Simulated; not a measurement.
# Cs2H2F4, a composed functional: a self-consistent calculation at fixed positions

Program: an electronic-structure code (development build), plane waves with its own PAW datasets. The cell is a known structure type with other elements put in, at an estimated volume. It was generated, and needn't be a real material.

## Input

Lengths are in Å, energies in eV and positions fractional. Keys for the starting density, mixing and convergence are left out.

```yaml
crystal:
  lattice:
    - [-3.000002, 3.000002, 3.603177]
    - [3.000002, -3.000002, 3.603177]
    - [3.000002, 3.000002, -3.603177]
  atoms:
    - { symbol: Cs, position: [0.25, 0.25, 0.0] }
    - { symbol: Cs, position: [0.75, 0.75, 0.0] }
    - { symbol: H, position: [0.5, 0.0, 0.5] }
    - { symbol: H, position: [0.0, 0.5, 0.5] }
    - { symbol: F, position: [0.6408, 0.1408, 0.7816] }
    - { symbol: F, position: [0.1408, 0.3592, 0.5] }
    - { symbol: F, position: [0.3592, 0.8592, 0.2184] }
    - { symbol: F, position: [0.8592, 0.6408, 0.5] }
kpoints:
  mp_grid: { grid: [4, 4, 4], shift: [0.0, 0.0, 0.0] }
magnetization:
  spin_polarized: false
scf:
  occupations: { method: fermi_dirac }
  lower_state_search: "off"
hamiltonian:
  pseudopotentials: { kind: paw }
  xc: { exchange: r2scan, correlation: pbe }
basis:
  ecutwfc: 500
```

## Result

- Free energy: -14649.0554 eV per cell, -1831.1319 eV per atom (its zero depends on the PAW datasets)
- Energy extrapolated to zero smearing: -14649.0554 eV per cell
- Valence electrons: 48
- k-points at the start of the run: 13
- Spin: not polarised

Electrons near each atom are the smooth valence density's integral over a sphere (radii in Å: Cs 1.40, H 0.66, F 0.96). The spheres may overlap, only waves up to 11 Å⁻¹ are summed, and the values aren't ionic charges.

| Atom | Electrons |
|---|---|
| Cs 1 | 6.74 |
| Cs 2 | 6.74 |
| H 3 | 0.77 |
| H 4 | 0.77 |
| F 5 | 6.79 |
| F 6 | 6.79 |
| F 7 | 6.79 |
| F 8 | 6.79 |

Long-wave Fourier components of the smooth valence density, as its integral over the cell times exp(-iG·r), in electrons:

| h k l | d, Å | Re | Im |
|---|---|---|---|
| 0 0 1 | 4.243 | -1.31 | 0.00 |
| 1 -1 0 | 4.243 | -1.31 | 0.00 |
| 1 1 -1 | 3.603 | 17.0 | 0.00 |
| 1 -1 1 | 3.000 | 2.54 | 0.00 |
| 1 -1 -1 | 3.000 | 2.54 | 0.00 |
| 0 2 -1 | 2.746 | -14.2 | 0.00 |
| 1 1 0 | 2.746 | -14.2 | 0.00 |
| 1 1 -2 | 2.746 | -14.2 | 0.00 |
| 2 0 -1 | 2.746 | -14.2 | 0.00 |
| 0 1 1 | 2.515 | 15.1 | 0.00 |
| 0 1 -2 | 2.515 | -15.1 | 0.00 |
| 1 0 1 | 2.515 | -15.1 | 0.00 |
| 1 0 -2 | 2.515 | 15.1 | 0.00 |
| 1 -2 0 | 2.515 | -15.1 | 0.00 |

This state isn't known to be the ground state.
